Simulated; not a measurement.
# Ti2O2, a composed functional: a self-consistent calculation at fixed positions

Program: an electronic-structure code (development build), plane waves with its own PAW datasets. The cell is a known structure type with other elements put in, at an estimated volume. It was generated, and needn't be a real material.

## Input

Lengths are in Å, energies in eV and positions fractional. Keys for the starting density, mixing and convergence are left out.

```yaml
crystal:
  lattice:
    - [1.635543, 2.83283, 0.0]
    - [-1.635533, 2.83283, 0.0]
    - [0.0, 0.0, 5.240582]
  atoms:
    - { symbol: Ti, position: [0.33333, 0.33334, 0.5], spin: 1.0 }
    - { symbol: Ti, position: [0.66667, 0.66666, 0.0], spin: -1.0 }
    - { symbol: O, position: [0.66667, 0.66666, 0.37901] }
    - { symbol: O, position: [0.33333, 0.33334, 0.87901] }
kpoints:
  mp_grid: { grid: [6, 6, 4], shift: [0, 0, 0] }
magnetization:
  spin_polarized: true
scf:
  occupations: { method: fermi_dirac, width: 0.0138 }
hamiltonian:
  pseudopotentials: { kind: paw }
  xc:
    exchange: pbe
    correlation: pbe
    exx: { coeff: 0.27, omega: 0.308 }
basis:
  ecutwfc: 420
```

## Result

- Free energy: -6135.5683 eV per cell, -1533.8921 eV per atom (its zero depends on the PAW datasets)
- Energy extrapolated to zero smearing: -6135.5681 eV per cell
- Valence electrons: 36
- k-points at the start of the run: 24
- Spin: collinear
- Total spin moment of the cell: about 0.0 μB

Electrons near each atom are the smooth valence density's integral over a sphere (radii in Å: Ti 1.40, O 0.95). The spheres may overlap, only waves up to 11 Å⁻¹ are summed, and the values aren't ionic charges. The spin moments are the program's own, from other spheres that don't overlap.

| Atom | Electrons | Spin moment, μB |
|---|---|---|
| Ti 1 | 11.48 | 0.82 |
| Ti 2 | 11.48 | -0.82 |
| O 3 | 5.86 | -0.01 |
| O 4 | 5.86 | 0.01 |

Long-wave Fourier components of the smooth valence density, as its integral over the cell times exp(-iG·r), in electrons:

| h k l | d, Å | Re | Im |
|---|---|---|---|
| 1 1 0 | 2.833 | -11.2 | 0.09 |
| 0 1 0 | 2.833 | -11.2 | 0.09 |
| 1 0 0 | 2.833 | -11.3 | 0.00 |
| 0 0 2 | 2.620 | 13.5 | 8.15 |
| 1 1 1 | 2.492 | -4.70 | -5.94 |
| 1 1 -1 | 2.492 | 4.76 | -5.76 |
| 0 1 1 | 2.492 | 4.70 | 5.94 |
| 0 1 -1 | 2.492 | -4.76 | 5.75 |
| 1 0 1 | 2.492 | 4.73 | 5.87 |
| 1 0 -1 | 2.492 | -4.72 | 5.87 |
| 1 1 2 | 1.924 | -4.89 | -2.92 |
| 1 1 -2 | 1.924 | -4.73 | 2.92 |
| 0 1 2 | 1.924 | -4.89 | -2.92 |
| 0 1 -2 | 1.924 | -4.73 | 2.92 |

This state isn't known to be the ground state.
